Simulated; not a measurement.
# Hg4S4Cl4Cu4, a composed functional +U: a self-consistent calculation at fixed positions

Program: an electronic-structure code (development build), plane waves with its own PAW datasets. The cell is disordered. It was generated, and needn't be a real material.

## Input

Lengths are in Å, energies in eV and positions fractional. Keys for the starting density, mixing and convergence are left out.

```yaml
crystal:
  lattice:
    - [7.167968, -0.804854, 0.118714]
    - [-0.60244, 7.609993, 0.064529]
    - [0.523783, -0.907539, 7.215728]
  atoms:
    - { symbol: Hg, position: [0.939622, 0.577396, 0.649031] }
    - { symbol: Hg, position: [0.709436, 0.037822, 0.722065] }
    - { symbol: S, position: [0.381893, 0.338513, 0.826981] }
    - { symbol: S, position: [0.282351, 0.447994, 0.486951] }
    - { symbol: S, position: [0.067343, 0.854037, 0.350943] }
    - { symbol: S, position: [0.555009, 0.653514, 0.694072] }
    - { symbol: Hg, position: [0.558438, 0.971892, 0.127653] }
    - { symbol: Hg, position: [0.21816, 0.178454, 0.166239] }
    - { symbol: Cl, position: [0.25286, 0.806582, 0.833392] }
    - { symbol: Cl, position: [0.925709, 0.866797, 0.020017] }
    - { symbol: Cl, position: [0.112542, 0.134202, 0.620029] }
    - { symbol: Cl, position: [0.405652, 0.857771, 0.487246] }
    - { symbol: Cu, position: [0.285554, 0.599793, 0.135502] }
    - { symbol: Cu, position: [0.684805, 0.656707, 0.290446] }
    - { symbol: Cu, position: [0.845636, 0.333378, 0.051843] }
    - { symbol: Cu, position: [0.623208, 0.285661, 0.445418] }
kpoints:
  mp_grid: { grid: [3, 3, 3], shift: [0.5, 0.0, 0.0] }
magnetization:
  spin_polarized: false
scf:
  occupations: { method: fermi_dirac }
  lower_state_search: "off"
hamiltonian:
  pseudopotentials: { kind: paw }
  xc: { exchange: { pbe: 0.48, slater: 0.52 }, correlation: pbe }
  hubbard:
    projectors: all-electron-ortho-atomic
    sites: [{ species: Cu, l: d, u_eff: 1.15 }]
basis:
  ecutwfc: 420
```

## Result

- Free energy: -88441.4553 eV per cell, -5527.5910 eV per atom (its zero depends on the PAW datasets)
- Energy extrapolated to zero smearing: -88441.2831 eV per cell
- Valence electrons: 208
- k-points at the start of the run: 14
- Spin: not polarised

Electrons near each atom are the smooth valence density's integral over a sphere (radii in Å: Hg 1.40, S 1.32, Cl 1.28, Cu 1.40). The spheres may overlap, only waves up to 11 Å⁻¹ are summed, and the values aren't ionic charges.

| Atom | Electrons |
|---|---|
| Hg 1 | 18.36 |
| Hg 2 | 18.41 |
| S 3 | 4.85 |
| S 4 | 4.88 |
| S 5 | 4.87 |
| S 6 | 4.88 |
| Hg 7 | 18.42 |
| Hg 8 | 18.38 |
| Cl 9 | 6.05 |
| Cl 10 | 6.04 |
| Cl 11 | 6.01 |
| Cl 12 | 6.06 |
| Cu 13 | 17.90 |
| Cu 14 | 17.91 |
| Cu 15 | 17.88 |
| Cu 16 | 17.91 |

Eigenvalues of the Hubbard occupation matrices (for one spin):

- Cu 13 3d: 0.96 0.97 0.99 0.99 1.00
- Cu 14 3d: 0.97 0.98 0.99 0.99 1.00
- Cu 15 3d: 0.99 0.99 0.99 0.99 1.00
- Cu 16 3d: 0.98 0.99 0.99 0.99 0.99

Long-wave Fourier components of the smooth valence density, as the integral over the cell of the density times exp(-iG·r), in electrons:

| h k l | d, Å | Re | Im |
|---|---|---|---|
| 0 1 0 | 7.455 | -3.02 | -3.65 |
| 0 0 1 | 7.214 | 6.26 | -25.7 |
| 1 0 0 | 7.060 | -14.8 | 19.6 |
| 1 -1 0 | 5.658 | -21.6 | 5.52 |
| 0 1 -1 | 5.478 | 11.6 | -9.81 |
| 1 0 1 | 5.262 | -6.15 | 5.18 |
| 0 1 1 | 4.933 | 10.0 | 3.80 |
| 1 0 -1 | 4.854 | 19.5 | -33.9 |
| 1 -1 1 | 4.800 | -9.31 | 9.44 |
| 1 1 0 | 4.721 | -10.9 | 1.16 |
| 1 -1 -1 | 4.170 | -8.28 | 43.1 |
| 1 1 -1 | 3.973 | 20.3 | -10.4 |
| 1 1 1 | 3.928 | -23.5 | -5.11 |
| 0 2 0 | 3.727 | -3.71 | -21.5 |

This state isn't known to be the ground state.
